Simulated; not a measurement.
# HgF2, PBE0: a self-consistent calculation at fixed positions

Program: an electronic-structure code (development build), plane waves with its own PAW datasets. The cell is a known structure type with other elements put in, at an estimated volume. It was generated, and needn't be a real material.

## Input

Lengths are in Å, energies in eV and positions fractional. Keys for the starting density, mixing and convergence are left out.

```yaml
crystal:
  lattice:
    - [0.0, 2.734172, 2.734172]
    - [2.734172, 0.0, 2.734172]
    - [2.734172, 2.734172, 0.0]
  atoms:
    - { symbol: Hg, position: [0.0, 0.0, 0.0] }
    - { symbol: F, position: [0.25, 0.25, 0.25] }
    - { symbol: F, position: [0.75, 0.75, 0.75] }
kpoints:
  mp_grid: { grid: [3, 3, 3], shift: [0, 0, 0] }
magnetization:
  spin_polarized: false
scf:
  occupations: { method: fermi_dirac }
hamiltonian:
  pseudopotentials: { kind: paw }
  xc: pbe0
basis:
  ecutwfc: 420
```

## Result

The hybrid ran on the mesh above. Its free energy and density were then corrected to a 6×6×6 mesh, by adding the change that a PBE run showed between the two meshes.

- Free energy: -15428.9595 eV per cell, -5142.9865 eV per atom (its zero depends on the PAW datasets)
- Valence electrons: 34
- k-points at the start of the run: 4
- Spin: not polarised

Electrons near each atom are the smooth valence density's integral over a sphere (radii in Å: Hg 1.40, F 0.96). The spheres may overlap, only waves up to 11 Å⁻¹ are summed, and the values aren't ionic charges.

| Atom | Electrons |
|---|---|
| Hg 1 | 18.30 |
| F 2 | 6.72 |
| F 3 | 6.72 |

Long-wave Fourier components of the smooth valence density, as its integral over the cell times exp(-iG·r), in electrons:

| h k l | d, Å | Re | Im |
|---|---|---|---|
| 0 0 1 | 3.157 | 13.0 | 0.00 |
| 0 1 0 | 3.157 | 13.0 | 0.00 |
| 1 0 0 | 3.157 | 13.0 | 0.00 |
| 1 1 1 | 3.157 | 13.0 | 0.00 |
| 0 1 1 | 2.734 | 1.09 | 0.00 |
| 1 0 1 | 2.734 | 1.09 | 0.00 |
| 1 1 0 | 2.734 | 1.09 | 0.00 |
| 0 1 -1 | 1.933 | 15.2 | 0.00 |
| 1 0 -1 | 1.933 | 15.2 | 0.00 |
| 1 1 2 | 1.933 | 15.2 | 0.00 |
| 1 2 1 | 1.933 | 15.2 | 0.00 |
| 1 -1 0 | 1.933 | 15.2 | 0.00 |
| 2 1 1 | 1.933 | 15.2 | 0.00 |
| 0 1 2 | 1.649 | 5.52 | 0.00 |

This state isn't known to be the ground state.
